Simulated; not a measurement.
# Ba3NiTa2F9, r2SCAN: a self-consistent calculation at fixed positions

Program: an electronic-structure code (development build), plane waves with its own PAW datasets. The cell is a known structure type with other elements put in, at an estimated volume. It was generated, and needn't be a real material.

## Input

Lengths are in Å, energies in eV and positions fractional. Keys for the starting density, mixing and convergence are left out.

```yaml
crystal:
  lattice:
    - [5.893126, 0.0, 0.0]
    - [-2.946558, 5.103598, 0.0]
    - [0.0, 0.0, 7.244439]
  atoms:
    - { symbol: Ba, position: [0.33333, 0.66667, 0.6635] }
    - { symbol: Ba, position: [0.66667, 0.33333, 0.3365] }
    - { symbol: Ba, position: [0.0, 0.0, 0.0] }
    - { symbol: Ni, position: [0.0, 0.0, 0.5] }
    - { symbol: Ta, position: [0.33333, 0.66667, 0.1774] }
    - { symbol: Ta, position: [0.66667, 0.33333, 0.8226] }
    - { symbol: F, position: [0.5, 0.0, 0.0] }
    - { symbol: F, position: [0.0, 0.5, 0.0] }
    - { symbol: F, position: [0.5, 0.5, 0.0] }
    - { symbol: F, position: [0.16954, 0.3391, 0.3257] }
    - { symbol: F, position: [0.6609, 0.83044, 0.3257] }
    - { symbol: F, position: [0.16956, 0.83046, 0.3257] }
    - { symbol: F, position: [0.3391, 0.16954, 0.6743] }
    - { symbol: F, position: [0.83044, 0.6609, 0.6743] }
    - { symbol: F, position: [0.83046, 0.16956, 0.6743] }
kpoints:
  mp_grid: { grid: [4, 4, 3], shift: [0.0, 0.0, 0.0] }
magnetization:
  spin_polarized: false
scf:
  occupations: { method: gaussian, width: 0.2808 }
  lower_state_search: "off"
hamiltonian:
  pseudopotentials: { kind: paw }
  xc: r2scan
basis:
  ecutwfc: 500
```

## Result

- Free energy: -50919.6570 eV per cell, -3394.6438 eV per atom (its zero depends on the PAW datasets)
- Energy extrapolated to zero smearing: -50919.3586 eV per cell
- Valence electrons: 137
- k-points at the start of the run: 9
- Spin: not polarised

Electrons near each atom are the smooth valence density's integral over a sphere (radii in Å: Ba 1.40, Ni 1.38, Ta 1.40, F 0.96). The spheres may overlap, only waves up to 11 Å⁻¹ are summed, and the values aren't ionic charges.

| Atom | Electrons |
|---|---|
| Ba 1 | 7.40 |
| Ba 2 | 7.40 |
| Ba 3 | 7.41 |
| Ni 4 | 17.58 |
| Ta 5 | 11.88 |
| Ta 6 | 11.88 |
| F 7 | 6.79 |
| F 8 | 6.79 |
| F 9 | 6.79 |
| F 10 | 6.80 |
| F 11 | 6.80 |
| F 12 | 6.80 |
| F 13 | 6.80 |
| F 14 | 6.80 |
| F 15 | 6.80 |

Long-wave Fourier components of the smooth valence density, as its integral over the cell times exp(-iG·r), in electrons:

| h k l | d, Å | Re | Im |
|---|---|---|---|
| 0 0 1 | 7.244 | -5.67 | 0.00 |
| 0 1 0 | 5.104 | 5.44 | 0.00 |
| 1 0 0 | 5.104 | 5.44 | 0.00 |
| 1 -1 0 | 5.104 | 5.44 | 0.00 |
| 0 1 1 | 4.172 | -4.13 | 0.00 |
| 0 1 -1 | 4.172 | -35.6 | 0.00 |
| 1 0 1 | 4.172 | -35.6 | 0.00 |
| 1 0 -1 | 4.172 | -4.13 | 0.00 |
| 1 -1 1 | 4.172 | -4.13 | 0.00 |
| 1 -1 -1 | 4.172 | -35.6 | 0.00 |
| 0 0 2 | 3.622 | 2.55 | 0.00 |
| 0 1 2 | 2.954 | 20.5 | 0.00 |
| 0 1 -2 | 2.954 | 8.32 | 0.00 |
| 1 0 2 | 2.954 | 8.32 | 0.00 |

This state isn't known to be the ground state.
